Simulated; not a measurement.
# Ce2V2O8, a composed functional: a self-consistent calculation at fixed positions

Program: an electronic-structure code (development build), plane waves with its own PAW datasets. The cell is a known structure type with other elements put in, at an estimated volume. It was generated, and needn't be a real material.

## Input

Lengths are in Å, energies in eV and positions fractional. Keys for the starting density, mixing and convergence are left out.

```yaml
crystal:
  lattice:
    - [-3.56828, 3.56828, 3.220925]
    - [3.56828, -3.56828, 3.220925]
    - [3.56828, 3.56828, -3.220925]
  atoms:
    - { symbol: Ce, position: [0.0, 0.0, 0.0] }
    - { symbol: Ce, position: [0.75, 0.25, 0.5] }
    - { symbol: V, position: [0.5, 0.5, 0.0] }
    - { symbol: V, position: [0.25, 0.75, 0.5] }
    - { symbol: O, position: [0.517, 0.32, 0.197] }
    - { symbol: O, position: [0.07, 0.373, 0.303] }
    - { symbol: O, position: [0.123, 0.32, 0.803] }
    - { symbol: O, position: [0.07, 0.767, 0.697] }
    - { symbol: O, position: [0.233, 0.93, 0.303] }
    - { symbol: O, position: [0.68, 0.483, 0.803] }
    - { symbol: O, position: [0.627, 0.93, 0.697] }
    - { symbol: O, position: [0.68, 0.877, 0.197] }
kpoints:
  mp_grid: { grid: [4, 4, 4], shift: [0.0, 0.0, 0.0] }
magnetization:
  spin_polarized: false
scf:
  occupations: { method: fermi_dirac, width: 0.0227 }
  lower_state_search: "off"
hamiltonian:
  pseudopotentials: { kind: paw }
  xc:
    exchange: { pbe: { weight: 1.0, kappa: 0.701, mu: 0.2084 } }
    correlation: pbesol
basis:
  ecutwfc: 420
```

## Result

- Free energy: -23523.1530 eV per cell, -1960.2627 eV per atom (its zero depends on the PAW datasets)
- Energy extrapolated to zero smearing: -23523.1357 eV per cell
- Valence electrons: 98
- k-points at the start of the run: 13
- Spin: not polarised

Electrons near each atom are the smooth valence density's integral over a sphere (radii in Å: Ce 1.40, V 1.40, O 0.95). The spheres may overlap, only waves up to 11 Å⁻¹ are summed, and the values aren't ionic charges.

| Atom | Electrons |
|---|---|
| Ce 1 | 9.54 |
| Ce 2 | 9.54 |
| V 3 | 13.55 |
| V 4 | 13.55 |
| O 5 | 5.70 |
| O 6 | 5.70 |
| O 7 | 5.70 |
| O 8 | 5.70 |
| O 9 | 5.70 |
| O 10 | 5.70 |
| O 11 | 5.70 |
| O 12 | 5.70 |

Long-wave Fourier components of the smooth valence density, as its integral over the cell times exp(-iG·r), in electrons:

| h k l | d, Å | Re | Im |
|---|---|---|---|
| 0 1 0 | 4.782 | -2.09 | 2.09 |
| 0 1 -1 | 4.782 | -2.09 | -2.09 |
| 1 0 0 | 4.782 | -2.09 | -2.09 |
| 1 0 -1 | 4.782 | -2.09 | 2.09 |
| 1 -1 1 | 3.568 | 34.1 | 0.00 |
| 1 -1 -1 | 3.568 | 34.1 | 0.00 |
| 0 1 1 | 2.860 | -10.8 | -10.8 |
| 0 1 -2 | 2.860 | -10.8 | 10.8 |
| 1 0 1 | 2.860 | -10.8 | 10.8 |
| 1 0 -2 | 2.860 | -10.8 | -10.8 |
| 1 -2 0 | 2.860 | -10.8 | 10.8 |
| 1 -2 1 | 2.860 | -10.8 | -10.8 |
| 2 -1 0 | 2.860 | -10.8 | 10.8 |
| 2 -1 -1 | 2.860 | -10.8 | -10.8 |

This state isn't known to be the ground state.
